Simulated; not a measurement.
# Ga2N2, HSE06: a self-consistent calculation at fixed positions

Program: an electronic-structure code (development build), plane waves with its own PAW datasets. The cell is strained, with displaced atoms. It was generated, and needn't be a real material.

## Input

Lengths are in Å, energies in eV and positions fractional. Keys for the starting density, mixing and convergence are left out.

```yaml
crystal:
  lattice:
    - [1.594637, 2.78812, -0.013488]
    - [-1.610988, 2.79756, 0.000166]
    - [-0.022209, -0.012512, 5.137853]
  atoms:
    - { symbol: Ga, position: [0.700309, 0.668821, 0.014476] }
    - { symbol: Ga, position: [0.407, 0.29824, 0.506931] }
    - { symbol: "N", position: [0.701546, 0.758153, 0.348495] }
    - { symbol: "N", position: [0.273461, 0.373824, 0.883762] }
kpoints:
  mp_grid: { grid: [4, 4, 2], shift: [0, 0, 0] }
magnetization:
  spin_polarized: false
scf:
  occupations: { method: fermi_dirac }
hamiltonian:
  pseudopotentials: { kind: paw }
  xc: hse06
basis:
  ecutwfc: 420
```

## Result

The hybrid ran on the mesh above. Its free energy and density were then corrected to a 6×6×4 mesh, by adding the change that a PBE run showed between the two meshes.

- Free energy: -8334.9788 eV per cell, -2083.7447 eV per atom (its zero depends on the PAW datasets)
- Valence electrons: 36
- k-points at the start of the run: 20
- Spin: not polarised

Electrons near each atom are the smooth valence density's integral over a sphere (radii in Å: Ga 1.40, N 1.02). The spheres may overlap, only waves up to 11 Å⁻¹ are summed, and the values aren't ionic charges.

| Atom | Electrons |
|---|---|
| Ga 1 | 13.47 |
| Ga 2 | 12.92 |
| N 3 | 5.22 |
| N 4 | 5.08 |

Long-wave Fourier components of the smooth valence density, as its integral over the cell times exp(-iG·r), in electrons:

| h k l | d, Å | Re | Im |
|---|---|---|---|
| 0 0 1 | 5.138 | 0.73 | -1.20 |
| 1 1 0 | 2.793 | -13.6 | 3.80 |
| 0 1 0 | 2.787 | -9.00 | 0.32 |
| 1 0 0 | 2.773 | -11.4 | 3.33 |
| 0 0 2 | 2.569 | 15.7 | 3.77 |
| 1 1 -1 | 2.459 | 0.10 | -13.0 |
| 0 1 1 | 2.455 | 1.61 | 10.2 |
| 1 0 -1 | 2.450 | -0.62 | 7.96 |
| 1 1 1 | 2.449 | -5.86 | -9.95 |
| 0 1 -1 | 2.445 | -7.78 | 12.7 |
| 1 0 1 | 2.430 | 9.39 | 8.70 |
| 1 1 -2 | 1.895 | -4.55 | 3.72 |
| 1 0 -2 | 1.894 | -8.43 | 1.69 |
| 0 1 2 | 1.894 | -5.35 | -1.78 |

This state isn't known to be the ground state.
